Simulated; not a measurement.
# Ti2N2Br2, a composed functional: a self-consistent calculation at fixed positions

Program: an electronic-structure code (development build), plane waves with its own PAW datasets. The cell matches entry 1537489 of the Crystallography Open Database, at 1.012 times its volume per atom.

## Input

Lengths are in Å, energies in eV and positions fractional. Keys for the starting density, mixing and convergence are left out.

```yaml
crystal:
  lattice:
    - [3.943257, 0.0, 0.0]
    - [0.0, 3.362864, 0.0]
    - [0.0, 0.0, 8.366493]
  atoms:
    - { symbol: Ti, position: [0.0, 0.5, 0.08] }
    - { symbol: Ti, position: [0.5, 0.0, 0.92] }
    - { symbol: "N", position: [0.0, 0.0, 0.95] }
    - { symbol: "N", position: [0.5, 0.5, 0.05] }
    - { symbol: Br, position: [0.0, 0.0, 0.33] }
    - { symbol: Br, position: [0.5, 0.5, 0.67] }
kpoints:
  mp_grid: { grid: [5, 5, 2], shift: [0.5, 0.5, 0.0] }
magnetization:
  spin_polarized: false
scf:
  occupations: { method: fermi_dirac }
  lower_state_search: "off"
hamiltonian:
  pseudopotentials: { kind: paw }
  xc: { exchange: r2scan, correlation: pbe }
basis:
  ecutwfc: 500
```

## Result

- Free energy: -11372.8335 eV per cell, -1895.4723 eV per atom (its zero depends on the PAW datasets)
- Energy extrapolated to zero smearing: -11372.8334 eV per cell
- Valence electrons: 48
- k-points at the start of the run: 18
- Spin: not polarised

Electrons near each atom are the smooth valence density's integral over a sphere (radii in Å: Ti 1.40, N 1.02, Br 1.40). The spheres may overlap, only waves up to 11 Å⁻¹ are summed, and the values aren't ionic charges.

| Atom | Electrons |
|---|---|
| Ti 1 | 11.53 |
| Ti 2 | 11.53 |
| N 3 | 5.08 |
| N 4 | 5.08 |
| Br 5 | 6.11 |
| Br 6 | 6.11 |

Long-wave Fourier components of the smooth valence density, as its integral over the cell times exp(-iG·r), in electrons:

| h k l | d, Å | Re | Im |
|---|---|---|---|
| 0 0 1 | 8.367 | 22.3 | 0.00 |
| 0 0 2 | 4.183 | 11.4 | 0.00 |
| 1 0 1 | 3.567 | 0.00 | -11.8 |
| 1 0 -1 | 3.567 | 0.00 | 11.8 |
| 0 1 1 | 3.120 | 0.00 | 3.84 |
| 0 1 -1 | 3.120 | 0.00 | -3.84 |
| 1 0 2 | 2.869 | 0.00 | -3.42 |
| 1 0 -2 | 2.869 | 0.00 | 3.42 |
| 0 0 3 | 2.789 | 9.85 | 0.00 |
| 0 1 2 | 2.621 | 0.00 | 18.0 |
| 0 1 -2 | 2.621 | 0.00 | -18.0 |
| 1 1 0 | 2.559 | -2.44 | 0.00 |
| 1 -1 0 | 2.559 | -2.44 | 0.00 |
| 1 1 1 | 2.447 | -6.69 | 0.00 |

This state isn't known to be the ground state.
